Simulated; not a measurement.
# I8Au2Li2Cr, a composed functional: a self-consistent calculation at fixed positions

Program: an electronic-structure code (development build), plane waves with its own PAW datasets. The cell is a crystal's, with a point defect. It was generated, and needn't be a real material.

## Input

Lengths are in Å, energies in eV and positions fractional. Keys for the starting density, mixing and convergence are left out.

```yaml
crystal:
  lattice:
    - [11.318097, -0.191666, 6.108395]
    - [-0.112182, 4.239319, 0.074011]
    - [-3.736964, 0.199173, 6.214333]
  atoms:
    - { symbol: I, position: [0.121787, 0.009601, 0.312633] }
    - { symbol: I, position: [0.380195, 0.497047, 0.184299] }
    - { symbol: I, position: [0.888431, 0.004184, 0.687273] }
    - { symbol: I, position: [0.617057, 0.476945, 0.810891] }
    - { symbol: Au, position: [0.996286, 0.038484, 0.00905] }
    - { symbol: Au, position: [0.503641, 0.47418, 0.505793] }
    - { symbol: I, position: [0.130308, 0.301916, 0.842678] }
    - { symbol: I, position: [0.365345, 0.848167, 0.642702] }
    - { symbol: I, position: [0.852546, 0.674763, 0.164096] }
    - { symbol: I, position: [0.645594, 0.147757, 0.354399] }
    - { symbol: Li, position: [0.010239, 0.506367, 0.489477] }
    - { symbol: Li, position: [0.497757, 0.980074, 0.015144] }
    - { symbol: Cr, position: [0.248742, 0.516708, 0.492506] }
kpoints:
  mp_grid: { grid: [2, 4, 3], shift: [0.0, 0.5, 0.0] }
magnetization:
  spin_polarized: false
scf:
  occupations: { method: fermi_dirac, width: 0.028 }
  lower_state_search: "off"
hamiltonian:
  pseudopotentials: { kind: paw }
  xc: { exchange: { slater: 0.89, rpbe: 0.11 }, correlation: lyp }
basis:
  ecutwfc: 420
```

## Result

- Free energy: -87836.1655 eV per cell, -6756.6281 eV per atom (its zero depends on the PAW datasets)
- Energy extrapolated to zero smearing: -87836.1422 eV per cell
- Valence electrons: 194
- k-points at the start of the run: 12
- Spin: not polarised

Electrons near each atom are the smooth valence density's integral over a sphere (radii in Å: I 1.40, Au 1.40, Li 1.40, Cr 1.40). The spheres may overlap, only waves up to 11 Å⁻¹ are summed, and the values aren't ionic charges.

| Atom | Electrons |
|---|---|
| I 1 | 15.11 |
| I 2 | 15.08 |
| I 3 | 15.07 |
| I 4 | 15.08 |
| Au 5 | 18.07 |
| Au 6 | 17.91 |
| I 7 | 15.23 |
| I 8 | 15.20 |
| I 9 | 15.06 |
| I 10 | 15.06 |
| Li 11 | 2.53 |
| Li 12 | 2.47 |
| Cr 13 | 13.23 |

Long-wave Fourier components of the smooth valence density, as its integral over the cell times exp(-iG·r), in electrons:

| h k l | d, Å | Re | Im |
|---|---|---|---|
| 1 0 0 | 12.844 | 0.53 | -12.0 |
| 0 0 1 | 7.235 | -15.4 | -1.67 |
| 1 0 -1 | 6.430 | 33.8 | 13.2 |
| 2 0 0 | 6.422 | 20.9 | -0.80 |
| 1 0 1 | 6.185 | 33.0 | 11.6 |
| 2 0 -1 | 4.915 | 10.3 | -4.66 |
| 2 0 1 | 4.698 | 13.7 | 7.00 |
| 3 0 0 | 4.281 | 0.88 | 8.99 |
| 0 1 0 | 4.233 | -6.16 | -8.01 |
| 1 -1 0 | 4.053 | 44.9 | 12.1 |
| 1 1 0 | 3.988 | 44.7 | 6.98 |
| 3 0 -1 | 3.760 | 26.5 | -12.3 |
| 0 1 1 | 3.744 | 13.8 | -3.05 |
| 1 -1 -1 | 3.641 | 37.0 | -4.32 |

This state isn't known to be the ground state.
